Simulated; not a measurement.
# Nb4Ir4Ge4, r2SCAN: a self-consistent calculation at fixed positions

Program: an electronic-structure code (development build), plane waves with its own PAW datasets. The cell is strained, with displaced atoms. It was generated, and needn't be a real material.

## Input

Lengths are in Å, energies in eV and positions fractional. Keys for the starting density, mixing and convergence are left out.

```yaml
crystal:
  lattice:
    - [6.407539, 0.031682, -0.005972]
    - [0.019104, 3.859734, -0.016605]
    - [-0.006857, -0.031619, 7.370491]
  atoms:
    - { symbol: Nb, position: [0.957124, 0.259576, 0.680591] }
    - { symbol: Nb, position: [0.541599, 0.728037, 0.182461] }
    - { symbol: Nb, position: [0.459657, 0.219353, 0.821043] }
    - { symbol: Nb, position: [0.024439, 0.754476, 0.326682] }
    - { symbol: Ir, position: [0.336309, 0.227167, 0.464103] }
    - { symbol: Ir, position: [0.147193, 0.746436, 0.940166] }
    - { symbol: Ir, position: [0.848051, 0.224385, 0.047543] }
    - { symbol: Ir, position: [0.643364, 0.728961, 0.571483] }
    - { symbol: Ge, position: [0.734134, 0.249288, 0.390227] }
    - { symbol: Ge, position: [0.763886, 0.710865, 0.867834] }
    - { symbol: Ge, position: [0.238591, 0.285067, 0.119944] }
    - { symbol: Ge, position: [0.274093, 0.736833, 0.634486] }
kpoints:
  mp_grid: { grid: [3, 5, 3], shift: [0.0, 0.0, 0.5] }
magnetization:
  spin_polarized: false
scf:
  occupations: { method: fermi_dirac }
  lower_state_search: "off"
hamiltonian:
  pseudopotentials: { kind: paw }
  xc: r2scan
basis:
  ecutwfc: 500
```

## Result

- Free energy: -83266.6846 eV per cell, -6938.8904 eV per atom (its zero depends on the PAW datasets)
- Energy extrapolated to zero smearing: -83266.6104 eV per cell
- Valence electrons: 176
- k-points at the start of the run: 23
- Spin: not polarised

Electrons near each atom are the smooth valence density's integral over a sphere (radii in Å: Nb 1.40, Ir 1.40, Ge 1.40). The spheres may overlap, only waves up to 11 Å⁻¹ are summed, and the values aren't ionic charges.

| Atom | Electrons |
|---|---|
| Nb 1 | 11.41 |
| Nb 2 | 11.25 |
| Nb 3 | 11.42 |
| Nb 4 | 11.24 |
| Ir 5 | 16.39 |
| Ir 6 | 16.40 |
| Ir 7 | 16.32 |
| Ir 8 | 16.49 |
| Ge 9 | 13.74 |
| Ge 10 | 14.00 |
| Ge 11 | 13.73 |
| Ge 12 | 14.06 |

Long-wave Fourier components of the smooth valence density, as the integral over the cell of the density times exp(-iG·r), in electrons:

| h k l | d, Å | Re | Im |
|---|---|---|---|
| 0 0 1 | 7.370 | -0.73 | 6.68 |
| 1 0 0 | 6.407 | -0.31 | 0.58 |
| 1 0 -1 | 4.840 | 16.3 | 1.65 |
| 1 0 1 | 4.831 | 16.9 | -1.89 |
| 0 1 0 | 3.860 | -3.94 | 0.13 |
| 0 0 2 | 3.685 | 16.5 | -2.14 |
| 0 1 -1 | 3.431 | 14.5 | 1.71 |
| 0 1 1 | 3.407 | -17.1 | -0.17 |
| 1 1 0 | 3.321 | -0.36 | -2.05 |
| 1 -1 0 | 3.292 | 0.51 | 0.03 |
| 2 0 0 | 3.204 | -27.6 | 1.64 |
| 1 0 -2 | 3.197 | 14.4 | -5.93 |
| 1 0 2 | 3.192 | -12.2 | 3.50 |
| 1 1 -1 | 3.037 | -2.78 | 5.49 |

This state isn't known to be the ground state.
